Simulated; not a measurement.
# Tl4Bi4S8, r2SCAN: a self-consistent calculation at fixed positions

Program: an electronic-structure code (development build), plane waves with its own PAW datasets. The cell is a slab in vacuum. It was generated, and needn't be a real material.

## Input

Lengths are in Å, energies in eV and positions fractional. Keys for the starting density, mixing and convergence are left out.

```yaml
crystal:
  lattice:
    - [4.159296, 0.0, 0.0]
    - [2.10438, 3.629082, 0.0]
    - [0.0, 0.0, 37.392449]
  atoms:
    - { symbol: Tl, position: [0.453486, 0.454134, 0.028869] }
    - { symbol: Tl, position: [0.120535, 0.121881, 0.226441] }
    - { symbol: Tl, position: [0.757154, 0.804091, 0.4218] }
    - { symbol: Tl, position: [0.402428, 0.462875, 0.619068] }
    - { symbol: Bi, position: [0.786121, 0.79509, 0.128041] }
    - { symbol: Bi, position: [0.4484, 0.454532, 0.324675] }
    - { symbol: Bi, position: [0.09838, 0.119168, 0.521375] }
    - { symbol: Bi, position: [0.765247, 0.768689, 0.716895] }
    - { symbol: S, position: [0.127024, 0.109418, 0.0845] }
    - { symbol: S, position: [0.782006, 0.784801, 0.281141] }
    - { symbol: S, position: [0.41977, 0.461566, 0.47726] }
    - { symbol: S, position: [0.062873, 0.146044, 0.674094] }
    - { symbol: S, position: [0.444273, 0.470964, 0.167307] }
    - { symbol: S, position: [0.112598, 0.124848, 0.367073] }
    - { symbol: S, position: [0.753448, 0.816817, 0.562117] }
    - { symbol: S, position: [0.42524, 0.464029, 0.759882] }
kpoints:
  mp_grid: { grid: [5, 5, 1], shift: [0.5, 0.5, 0.0] }
magnetization:
  spin_polarized: false
scf:
  occupations: { method: fermi_dirac }
  lower_state_search: "off"
hamiltonian:
  pseudopotentials: { kind: paw }
  xc: r2scan
basis:
  ecutwfc: 500
```

## Result

- Free energy: -102731.5087 eV per cell, -6420.7193 eV per atom (its zero depends on the PAW datasets)
- Energy extrapolated to zero smearing: -102731.4409 eV per cell
- Valence electrons: 160
- k-points at the start of the run: 13
- Spin: not polarised

Electrons near each atom are the smooth valence density's integral over a sphere (radii in Å: Tl 1.40, Bi 1.40, S 1.32). The spheres may overlap, only waves up to 11 Å⁻¹ are summed, and the values aren't ionic charges.

| Atom | Electrons |
|---|---|
| Tl 1 | 11.13 |
| Tl 2 | 11.16 |
| Tl 3 | 11.16 |
| Tl 4 | 11.16 |
| Bi 5 | 12.58 |
| Bi 6 | 12.56 |
| Bi 7 | 12.56 |
| Bi 8 | 12.55 |
| S 9 | 5.22 |
| S 10 | 5.23 |
| S 11 | 5.22 |
| S 12 | 5.23 |
| S 13 | 5.24 |
| S 14 | 5.22 |
| S 15 | 5.24 |
| S 16 | 5.10 |

Long-wave Fourier components of the smooth valence density, as its integral over the cell times exp(-iG·r), in electrons:

| h k l | d, Å | Re | Im |
|---|---|---|---|
| 0 0 1 | 37.392 | -31.4 | -25.7 |
| 0 0 2 | 18.696 | -6.42 | -31.6 |
| 0 0 3 | 12.464 | 9.44 | -19.0 |
| 0 0 4 | 9.348 | 6.79 | -4.58 |
| 0 0 5 | 7.479 | -13.9 | 9.08 |
| 0 0 6 | 6.232 | 2.44 | -9.19 |
| 0 0 7 | 5.342 | 8.73 | -7.21 |
| 0 0 8 | 4.674 | 10.9 | -2.12 |
| 0 0 9 | 4.155 | 3.57 | 1.94 |
| 0 0 10 | 3.739 | 2.04 | -44.8 |
| 0 1 0 | 3.629 | -6.35 | 3.92 |
| 1 1 0 | 3.619 | 0.74 | 7.20 |
| 0 1 1 | 3.612 | -8.26 | -3.51 |
| 0 1 -1 | 3.612 | -1.42 | 5.54 |

This state isn't known to be the ground state.
